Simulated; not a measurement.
# Eu3PbB, PBE0: a self-consistent calculation at fixed positions

Program: an electronic-structure code (development build), plane waves with its own PAW datasets. The cell is a known structure type with other elements put in, then strained and with its atoms displaced. It was generated, and needn't be a real material.

## Input

Lengths are in Å, energies in eV and positions fractional. Keys for the starting density, mixing and convergence are left out.

```yaml
crystal:
  lattice:
    - [4.935161, 0.029138, -0.094755]
    - [0.029138, 4.922921, -0.003198]
    - [-0.094755, -0.003198, 4.891443]
  atoms:
    - { symbol: Eu, position: [0.542614, 0.984659, 0.997625], spin: 7.0 }
    - { symbol: Eu, position: [0.997102, 0.496323, 0.035236], spin: -7.0 }
    - { symbol: Eu, position: [0.018929, 0.003254, 0.496591], spin: 7.0 }
    - { symbol: Pb, position: [0.553747, 0.479547, 0.50788] }
    - { symbol: B, position: [0.999584, 0.024123, 0.046466] }
kpoints:
  mp_grid: { grid: [2, 2, 2], shift: [0, 0, 0] }
magnetization:
  spin_polarized: true
scf:
  occupations: { method: fermi_dirac }
hamiltonian:
  pseudopotentials: { kind: paw }
  xc: pbe0
basis:
  ecutwfc: 420
```

## Result

The hybrid ran on the mesh above. Its free energy and density were then corrected to a 4×4×4 mesh, by adding the change that a PBE run showed between the two meshes.

- Free energy: -38362.5022 eV per cell, -7672.5004 eV per atom (its zero depends on the PAW datasets)
- Valence electrons: 68
- k-points at the start of the run: 8
- Spin: collinear
- Total spin moment of the cell: about 7.1 μB

Electrons near each atom are the smooth valence density's integral over a sphere (radii in Å: Eu 1.40, Pb 1.40, B 1.15). The spheres may overlap, only waves up to 11 Å⁻¹ are summed, and the values aren't ionic charges. The spin moments are the program's own, from other spheres that don't overlap.

| Atom | Electrons | Spin moment, μB |
|---|---|---|
| Eu 1 | 15.07 | 6.60 |
| Eu 2 | 15.06 | -6.56 |
| Eu 3 | 15.10 | 6.54 |
| Pb 4 | 12.23 | -0.03 |
| B 5 | 3.01 | 0.13 |

Long-wave Fourier components of the smooth valence density, as its integral over the cell times exp(-iG·r), in electrons:

| h k l | d, Å | Re | Im |
|---|---|---|---|
| 1 0 0 | 4.932 | 5.83 | 5.86 |
| 0 1 0 | 4.923 | 4.84 | -1.08 |
| 0 0 1 | 4.889 | 4.38 | -3.21 |
| 1 0 -1 | 3.541 | -0.56 | 5.33 |
| 1 1 0 | 3.505 | -0.51 | -2.20 |
| 0 1 -1 | 3.470 | -0.20 | 0.53 |
| 0 1 1 | 3.467 | -0.43 | 3.21 |
| 1 -1 0 | 3.464 | -0.69 | -0.73 |
| 1 0 1 | 3.407 | -0.97 | -2.16 |
| 1 1 -1 | 2.887 | -33.4 | 2.18 |
| 1 -1 -1 | 2.862 | -32.4 | 6.08 |
| 1 1 1 | 2.811 | -32.8 | 5.39 |
| 1 -1 1 | 2.792 | -31.3 | 9.12 |
| 2 0 0 | 2.466 | 28.3 | -9.23 |

This state isn't known to be the ground state.
